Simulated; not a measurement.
# Ni2V2N4, PBE0: a self-consistent calculation at fixed positions

Program: an electronic-structure code (development build), plane waves with its own PAW datasets. The cell is a known structure type with other elements put in, at an estimated volume. It was generated, and needn't be a real material.

## Input

Lengths are in Å, energies in eV and positions fractional. Keys for the starting density, mixing and convergence are left out.

```yaml
crystal:
  lattice:
    - [2.770059, 0.0, 0.0]
    - [-1.385025, 2.398945, 0.0]
    - [0.0, 0.0, 10.040134]
  atoms:
    - { symbol: Ni, position: [0.0, 0.0, 0.0] }
    - { symbol: Ni, position: [0.0, 0.0, 0.5] }
    - { symbol: V, position: [0.33333, 0.66667, 0.75] }
    - { symbol: V, position: [0.66666, 0.33333, 0.25] }
    - { symbol: "N", position: [0.33333, 0.66667, 0.1384] }
    - { symbol: "N", position: [0.66666, 0.33333, 0.6384] }
    - { symbol: "N", position: [0.33333, 0.66667, 0.3616] }
    - { symbol: "N", position: [0.66667, 0.33334, 0.8616] }
kpoints:
  mp_grid: { grid: [5, 5, 1], shift: [0, 0, 0] }
magnetization:
  spin_polarized: false
scf:
  occupations: { method: fermi_dirac }
hamiltonian:
  pseudopotentials: { kind: paw }
  xc: pbe0
basis:
  ecutwfc: 420
```

## Result

The hybrid ran on the mesh above. Its free energy and density were then corrected to a 7×7×2 mesh, by adding the change that a PBE run showed between the two meshes.

- Free energy: -19034.2116 eV per cell, -2379.2765 eV per atom (its zero depends on the PAW datasets)
- Valence electrons: 82
- k-points at the start of the run: 5
- Spin: not polarised

Electrons near each atom are the smooth valence density's integral over a sphere (radii in Å: Ni 1.38, V 1.40, N 1.02). The spheres may overlap, only waves up to 11 Å⁻¹ are summed, and the values aren't ionic charges.

| Atom | Electrons |
|---|---|
| Ni 1 | 17.93 |
| Ni 2 | 17.93 |
| V 3 | 13.79 |
| V 4 | 13.79 |
| N 5 | 5.07 |
| N 6 | 5.07 |
| N 7 | 5.07 |
| N 8 | 5.07 |

Long-wave Fourier components of the smooth valence density, as its integral over the cell times exp(-iG·r), in electrons:

| h k l | d, Å | Re | Im |
|---|---|---|---|
| 0 0 2 | 5.020 | 7.51 | 0.00 |
| 0 0 4 | 2.510 | 28.2 | 0.00 |
| 0 1 0 | 2.399 | 11.7 | 0.00 |
| 1 0 0 | 2.399 | 11.7 | 0.00 |
| 1 -1 0 | 2.399 | 11.7 | 0.00 |
| 0 1 1 | 2.333 | -4.61 | 0.00 |
| 0 1 -1 | 2.333 | 4.61 | 0.00 |
| 1 0 1 | 2.333 | 4.61 | 0.00 |
| 1 0 -1 | 2.333 | -4.61 | 0.00 |
| 1 -1 1 | 2.333 | -4.61 | 0.00 |
| 1 -1 -1 | 2.333 | 4.61 | 0.00 |
| 0 1 2 | 2.164 | 29.4 | 0.00 |
| 0 1 -2 | 2.164 | 29.4 | 0.00 |
| 1 0 2 | 2.164 | 29.4 | 0.00 |

This state isn't known to be the ground state.
